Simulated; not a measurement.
# LiF, PBE: a self-consistent calculation at fixed positions

Program: an electronic-structure code (development build), plane waves with its own PAW datasets. The cell is a known structure type with other elements put in, at an estimated volume. It was generated, and needn't be a real material.

## Input

Lengths are in Å, energies in eV and positions fractional. Keys for the starting density, mixing and convergence are left out.

```yaml
crystal:
  lattice:
    - [0.0, 2.260998, 2.260998]
    - [2.260998, 0.0, 2.260998]
    - [2.260998, 2.260998, 0.0]
  atoms:
    - { symbol: Li, position: [0.0, 0.0, 0.0] }
    - { symbol: F, position: [0.5, 0.5, 0.5] }
kpoints:
  mp_grid: { grid: [7, 7, 7], shift: [0.0, 0.0, 0.0] }
magnetization:
  spin_polarized: false
scf:
  occupations: { method: fermi_dirac }
  lower_state_search: "off"
hamiltonian:
  pseudopotentials: { kind: paw }
  xc: pbe
basis:
  ecutwfc: 420
```

## Result

- Free energy: -1015.8865 eV per cell, -507.9433 eV per atom (its zero depends on the PAW datasets)
- Energy extrapolated to zero smearing: -1015.8865 eV per cell
- Valence electrons: 10
- k-points at the start of the run: 20
- Spin: not polarised

Electrons near each atom are the smooth valence density's integral over a sphere (radii in Å: Li 1.40, F 0.96). The spheres may overlap, only waves up to 11 Å⁻¹ are summed, and the values aren't ionic charges.

| Atom | Electrons |
|---|---|
| Li 1 | 2.62 |
| F 2 | 6.68 |

Long-wave Fourier components of the smooth valence density, as its integral over the cell times exp(-iG·r), in electrons:

| h k l | d, Å | Re | Im |
|---|---|---|---|
| 0 0 1 | 2.611 | -3.37 | 0.00 |
| 0 1 0 | 2.611 | -3.37 | 0.00 |
| 1 0 0 | 2.611 | -3.37 | 0.00 |
| 1 1 1 | 2.611 | -3.37 | 0.00 |
| 0 1 1 | 2.261 | 6.12 | 0.00 |
| 1 0 1 | 2.261 | 6.12 | 0.00 |
| 1 1 0 | 2.261 | 6.12 | 0.00 |
| 0 1 -1 | 1.599 | 4.22 | 0.00 |
| 1 0 -1 | 1.599 | 4.22 | 0.00 |
| 1 1 2 | 1.599 | 4.22 | 0.00 |
| 1 -1 0 | 1.599 | 4.22 | 0.00 |
| 1 2 1 | 1.599 | 4.22 | 0.00 |
| 2 1 1 | 1.599 | 4.22 | 0.00 |
| 0 1 2 | 1.363 | -1.06 | 0.00 |

This state isn't known to be the ground state.
